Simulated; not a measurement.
# Al2Th, PBE: a self-consistent calculation at fixed positions

Program: an electronic-structure code (development build), plane waves with its own PAW datasets. The cell matches entry 2310353 of the Crystallography Open Database, at 1.037 times its volume per atom.

## Input

Lengths are in Å, energies in eV and positions fractional. Keys for the starting density, mixing and convergence are left out.

```yaml
crystal:
  lattice:
    - [4.440905, 0.0, 0.0]
    - [-2.220453, 3.845937, 0.0]
    - [0.0, 0.0, 4.21218]
  atoms:
    - { symbol: Al, position: [0.3333, 0.6667, 0.5] }
    - { symbol: Al, position: [0.6666, 0.3333, 0.5] }
    - { symbol: Th, position: [0.0, 0.0, 0.0] }
kpoints:
  mp_grid: { grid: [5, 5, 4], shift: [0.0, 0.0, 0.0] }
magnetization:
  spin_polarized: false
scf:
  occupations: { method: fermi_dirac }
  lower_state_search: "off"
hamiltonian:
  pseudopotentials: { kind: paw }
  xc: pbe
basis:
  ecutwfc: 420
```

## Result

- Free energy: -14309.9955 eV per cell, -4769.9985 eV per atom (its zero depends on the PAW datasets)
- Energy extrapolated to zero smearing: -14309.9785 eV per cell
- Valence electrons: 18
- k-points at the start of the run: 27
- Spin: not polarised

Electrons near each atom are the smooth valence density's integral over a sphere (radii in Å: Al 1.40, Th 1.40). The spheres may overlap, only waves up to 11 Å⁻¹ are summed, and the values aren't ionic charges.

| Atom | Electrons |
|---|---|
| Al 1 | 2.21 |
| Al 2 | 2.21 |
| Th 3 | 8.46 |

Long-wave Fourier components of the smooth valence density, as its integral over the cell times exp(-iG·r), in electrons:

| h k l | d, Å | Re | Im |
|---|---|---|---|
| 0 0 1 | 4.212 | 3.78 | 0.00 |
| 0 1 0 | 3.846 | 4.56 | 0.00 |
| 1 0 0 | 3.846 | 4.56 | 0.00 |
| 1 -1 0 | 3.846 | 4.56 | 0.00 |
| 0 1 1 | 2.840 | 3.65 | 0.00 |
| 0 1 -1 | 2.840 | 3.65 | 0.00 |
| 1 0 1 | 2.840 | 3.65 | 0.00 |
| 1 0 -1 | 2.840 | 3.65 | 0.00 |
| 1 -1 1 | 2.840 | 3.65 | 0.00 |
| 1 -1 -1 | 2.840 | 3.65 | 0.00 |
| 1 1 0 | 2.220 | 1.54 | 0.00 |
| 1 -2 0 | 2.220 | 1.54 | 0.00 |
| 2 -1 0 | 2.220 | 1.54 | 0.00 |
| 0 0 2 | 2.106 | 1.19 | 0.00 |

This state isn't known to be the ground state.
